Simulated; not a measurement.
# Rh3TmB2, PBE: a self-consistent calculation at fixed positions

Program: an electronic-structure code (development build), plane waves with its own PAW datasets. The cell is disordered. It was generated, and needn't be a real material.

## Input

Lengths are in Å, energies in eV and positions fractional. Keys for the starting density, mixing and convergence are left out.

```yaml
crystal:
  lattice:
    - [5.117938, -0.030891, -0.589431]
    - [0.261263, 3.850382, -0.263487]
    - [0.326696, 0.527027, 3.988803]
  atoms:
    - { symbol: Rh, position: [0.4223, 0.058972, 0.546573] }
    - { symbol: Rh, position: [0.579124, 0.498738, 0.883662] }
    - { symbol: Rh, position: [0.00089, 0.749778, 0.942218] }
    - { symbol: Tm, position: [0.9077, 0.2212, 0.404631] }
    - { symbol: B, position: [0.581334, 0.980873, 0.079428] }
    - { symbol: B, position: [0.202734, 0.637882, 0.509516] }
kpoints:
  mp_grid: { grid: [4, 5, 5], shift: [0.5, 0.0, 0.5] }
magnetization:
  spin_polarized: false
scf:
  occupations: { method: fermi_dirac }
  lower_state_search: "off"
hamiltonian:
  pseudopotentials: { kind: paw }
  xc: pbe
basis:
  ecutwfc: 420
```

## Result

- Free energy: -32431.1152 eV per cell, -5405.1859 eV per atom (its zero depends on the PAW datasets)
- Energy extrapolated to zero smearing: -32430.9144 eV per cell
- Valence electrons: 80
- k-points at the start of the run: 50
- Spin: not polarised

Electrons near each atom are the smooth valence density's integral over a sphere (radii in Å: Rh 1.40, Tm 1.40, B 1.15). The spheres may overlap, only waves up to 11 Å⁻¹ are summed, and the values aren't ionic charges.

| Atom | Electrons |
|---|---|
| Rh 1 | 16.77 |
| Rh 2 | 16.77 |
| Rh 3 | 16.50 |
| Tm 4 | 21.37 |
| B 5 | 3.07 |
| B 6 | 2.92 |

Long-wave Fourier components of the smooth valence density, as its integral over the cell times exp(-iG·r), in electrons:

| h k l | d, Å | Re | Im |
|---|---|---|---|
| 1 0 0 | 5.136 | 4.29 | 9.82 |
| 0 0 1 | 4.024 | -5.89 | 5.91 |
| 0 1 0 | 3.849 | 2.94 | -7.96 |
| 1 0 -1 | 3.228 | -3.63 | 16.3 |
| 1 1 0 | 3.192 | 9.45 | -5.38 |
| 1 0 1 | 3.110 | 3.14 | -8.71 |
| 1 -1 0 | 2.980 | -6.14 | -8.06 |
| 0 1 1 | 2.885 | -28.4 | 18.5 |
| 0 1 -1 | 2.688 | -5.85 | 29.5 |
| 2 0 0 | 2.568 | 24.8 | 11.4 |
| 1 1 1 | 2.544 | -0.35 | 12.1 |
| 1 -1 -1 | 2.488 | 0.52 | -22.4 |
| 1 1 -1 | 2.459 | 10.7 | 16.2 |
| 1 -1 1 | 2.311 | 29.1 | -8.19 |

This state isn't known to be the ground state.
